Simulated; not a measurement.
# SrHfO3, HSE06 with spin-orbit coupling: a self-consistent calculation at fixed positions

Program: an electronic-structure code (development build), plane waves with its own PAW datasets. The cell is strained, with displaced atoms. It was generated, and needn't be a real material.

## Input

Lengths are in Å, energies in eV and positions fractional. Keys for the starting density, mixing and convergence are left out.

```yaml
crystal:
  lattice:
    - [4.106385, 3.1e-05, -0.001292]
    - [3.1e-05, 4.105134, 0.000511]
    - [-0.001292, 0.000511, 4.102526]
  atoms:
    - { symbol: Sr, position: [0.016207, 0.979102, 0.995433] }
    - { symbol: Hf, position: [0.476633, 0.520374, 0.498162] }
    - { symbol: O, position: [0.500063, 0.4836, 0.969247] }
    - { symbol: O, position: [0.99571, 0.474583, 0.483787] }
    - { symbol: O, position: [0.55046, 0.992487, 0.465521] }
kpoints:
  mp_grid: { grid: [3, 3, 3], shift: [0, 0, 0] }
magnetization:
  noncollinear: true
  spin_orbit: true
scf:
  occupations: { method: fermi_dirac, width: 0.0904 }
hamiltonian:
  pseudopotentials: { kind: paw_fr }
  xc: hse06
basis:
  ecutwfc: 420
```

## Result

The hybrid ran on the mesh above. Its free energy and density were then corrected to a 5×5×5 mesh, by adding the change that a PBE run showed between the two meshes.

- Free energy: -20980.2110 eV per cell, -4196.0422 eV per atom (its zero depends on the PAW datasets)
- Valence electrons: 54
- k-points at the start of the run: 14
- Spin: spinor wavefunctions, with every site's spin moment under 0.01 μB

Electrons near each atom are the smooth valence density's integral over a sphere (radii in Å: Sr 1.40, Hf 1.40, O 0.95). The spheres may overlap, only waves up to 11 Å⁻¹ are summed, and the values aren't ionic charges.

| Atom | Electrons |
|---|---|
| Sr 1 | 7.96 |
| Hf 2 | 24.67 |
| O 3 | 5.81 |
| O 4 | 5.80 |
| O 5 | 5.80 |

Long-wave Fourier components of the smooth valence density, as its integral over the cell times exp(-iG·r), in electrons:

| h k l | d, Å | Re | Im |
|---|---|---|---|
| 1 0 0 | 4.106 | -19.0 | -1.81 |
| 0 1 0 | 4.105 | -19.3 | 2.28 |
| 0 0 1 | 4.103 | -19.4 | -0.72 |
| 1 1 0 | 2.903 | 17.1 | 1.29 |
| 1 0 -1 | 2.903 | 16.2 | 0.65 |
| 1 -1 0 | 2.903 | 16.5 | 5.36 |
| 0 1 1 | 2.902 | 17.0 | -2.62 |
| 0 1 -1 | 2.901 | 16.8 | -0.48 |
| 1 0 1 | 2.901 | 16.8 | 0.46 |
| 1 -1 -1 | 2.370 | -0.42 | -8.73 |
| 1 1 -1 | 2.370 | -0.35 | -1.90 |
| 1 1 1 | 2.369 | -0.23 | 1.73 |
| 1 -1 1 | 2.369 | 0.55 | -5.12 |
| 2 0 0 | 2.053 | 23.4 | 1.42 |

This state isn't known to be the ground state.
